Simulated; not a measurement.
# Er7Te2Co2, a composed functional: a self-consistent calculation at fixed positions

Program: an electronic-structure code (development build), plane waves with its own PAW datasets. The cell is a known structure type with other elements put in, then strained and with its atoms displaced. It was generated, and needn't be a real material.

## Input

Lengths are in Å, energies in eV and positions fractional. Keys for the starting density, mixing and convergence are left out.

```yaml
crystal:
  lattice:
    - [0.049619, 3.706565, -0.005002]
    - [7.665446, -1.760232, 4.612916]
    - [7.933717, 1.958632, -4.968435]
  atoms:
    - { symbol: Er, position: [0.299132, 0.824558, 0.172711] }
    - { symbol: Er, position: [0.964047, 0.124354, 0.242627] }
    - { symbol: Er, position: [0.934306, 0.754163, 0.879468] }
    - { symbol: Er, position: [0.595497, 0.735111, 0.554567] }
    - { symbol: Er, position: [0.586713, 0.442407, 0.264627] }
    - { symbol: Er, position: [0.733101, 0.103031, 0.633546] }
    - { symbol: Er, position: [0.719784, 0.360758, 0.902781] }
    - { symbol: Te, position: [0.085801, 0.07956, 0.920168] }
    - { symbol: Te, position: [0.987083, 0.484579, 0.508722] }
    - { symbol: Co, position: [0.244973, 0.982179, 0.492539] }
    - { symbol: Co, position: [0.239411, 0.514454, 0.015285] }
kpoints:
  mp_grid: { grid: [5, 3, 2], shift: [0.5, 0.0, 0.0] }
magnetization:
  spin_polarized: false
scf:
  occupations: { method: fermi_dirac }
  lower_state_search: standard
hamiltonian:
  pseudopotentials: { kind: paw }
  xc: { exchange: r2scan, correlation: pbesol }
basis:
  ecutwfc: 500
```

## Result

- Free energy: -109040.8745 eV per cell, -9912.8068 eV per atom (its zero depends on the PAW datasets)
- Energy extrapolated to zero smearing: -109039.5755 eV per cell
- Valence electrons: 220
- k-points at the start of the run: 16
- Spin: not polarised

Electrons near each atom are the smooth valence density's integral over a sphere (radii in Å: Er 1.40, Te 1.40, Co 1.39). The spheres may overlap, only waves up to 11 Å⁻¹ are summed, and the values aren't ionic charges.

| Atom | Electrons |
|---|---|
| Er 1 | 19.98 |
| Er 2 | 20.03 |
| Er 3 | 20.08 |
| Er 4 | 20.01 |
| Er 5 | 20.00 |
| Er 6 | 20.03 |
| Er 7 | 20.02 |
| Te 8 | 14.38 |
| Te 9 | 14.34 |
| Co 10 | 16.65 |
| Co 11 | 16.67 |

Long-wave Fourier components of the smooth valence density, as its integral over the cell times exp(-iG·r), in electrons:

| h k l | d, Å | Re | Im |
|---|---|---|---|
| 0 0 1 | 8.325 | 5.47 | -5.52 |
| 0 1 0 | 7.994 | 4.67 | 4.25 |
| 0 1 1 | 7.792 | -23.7 | 1.38 |
| 0 1 -1 | 4.784 | -14.9 | -10.9 |
| 0 1 2 | 4.655 | -0.03 | 0.09 |
| 0 2 1 | 4.480 | -0.07 | -1.80 |
| 0 0 2 | 4.162 | 21.6 | -0.06 |
| 0 2 0 | 3.997 | 16.7 | -0.88 |
| 0 2 2 | 3.896 | 0.82 | 0.27 |
| 1 0 1 | 3.626 | -10.0 | -5.10 |
| 1 -1 0 | 3.584 | -4.68 | -4.93 |
| 1 -1 1 | 3.458 | 9.20 | -17.9 |
| 1 0 0 | 3.454 | 14.8 | 11.3 |
| 1 0 2 | 3.209 | -2.77 | 6.33 |

This state isn't known to be the ground state.
